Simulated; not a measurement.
# S7KI2In, PBE: a self-consistent calculation at fixed positions

Program: an electronic-structure code (development build), plane waves with its own PAW datasets. The cell is a slab in vacuum. It was generated, and needn't be a real material.

## Input

Lengths are in Å, energies in eV and positions fractional. Keys for the starting density, mixing and convergence are left out.

```yaml
crystal:
  lattice:
    - [9.26087, 0.0, 0.0]
    - [-1.231334, -6.960267, 0.0]
    - [0.0, 0.0, 13.824052]
  atoms:
    - { symbol: S, position: [0.582294, 0.698467, 0.011596] }
    - { symbol: S, position: [0.214051, 0.367483, 0.044574] }
    - { symbol: S, position: [0.280335, 0.888855, 0.185433] }
    - { symbol: S, position: [0.909609, 0.510992, 0.17467] }
    - { symbol: K, position: [0.744439, 0.942974, 0.285967] }
    - { symbol: I, position: [0.239085, 0.946492, 0.336755] }
    - { symbol: I, position: [0.983486, 0.352983, 0.039898] }
    - { symbol: In, position: [0.194779, 0.504719, 0.200048] }
    - { symbol: S, position: [0.885113, 0.039391, 0.048474] }
    - { symbol: S, position: [0.086962, 0.18614, 0.345959] }
    - { symbol: S, position: [0.502396, 0.485681, 0.267691] }
kpoints:
  mp_grid: { grid: [2, 3, 1], shift: [0.5, 0.0, 0.0] }
magnetization:
  spin_polarized: false
scf:
  occupations: { method: fermi_dirac }
  lower_state_search: "off"
hamiltonian:
  pseudopotentials: { kind: paw }
  xc: pbe
basis:
  ecutwfc: 420
```

## Result

- Free energy: -28468.1518 eV per cell, -2588.0138 eV per atom (its zero depends on the PAW datasets)
- Energy extrapolated to zero smearing: -28467.9841 eV per cell
- Valence electrons: 98
- k-points at the start of the run: 3
- Spin: not polarised

Electrons near each atom are the smooth valence density's integral over a sphere (radii in Å: S 1.32, K 1.40, I 1.40, In 1.40). The spheres may overlap, only waves up to 11 Å⁻¹ are summed, and the values aren't ionic charges.

| Atom | Electrons |
|---|---|
| S 1 | 4.81 |
| S 2 | 5.57 |
| S 3 | 5.38 |
| S 4 | 5.25 |
| K 5 | 7.76 |
| I 6 | 15.22 |
| I 7 | 15.44 |
| In 8 | 11.36 |
| S 9 | 5.26 |
| S 10 | 5.18 |
| S 11 | 4.92 |

Long-wave Fourier components of the smooth valence density, as its integral over the cell times exp(-iG·r), in electrons:

| h k l | d, Å | Re | Im |
|---|---|---|---|
| 0 0 1 | 13.824 | 27.3 | -63.2 |
| 1 0 0 | 9.119 | 23.5 | -21.4 |
| 1 0 1 | 7.612 | -4.82 | -4.43 |
| 1 0 -1 | 7.612 | 35.3 | 17.1 |
| 0 1 0 | 6.960 | -3.53 | -5.70 |
| 0 0 2 | 6.912 | -9.82 | -5.64 |
| 0 1 1 | 6.217 | -19.9 | -11.9 |
| 0 1 -1 | 6.217 | -23.8 | -7.94 |
| 1 -1 0 | 6.066 | -4.55 | 21.5 |
| 1 -1 1 | 5.555 | -0.34 | 29.0 |
| 1 -1 -1 | 5.555 | -12.3 | 21.1 |
| 1 0 2 | 5.508 | 15.3 | 2.94 |
| 1 0 -2 | 5.508 | 5.36 | 23.0 |
| 1 1 0 | 5.119 | -5.82 | -18.5 |

This state isn't known to be the ground state.
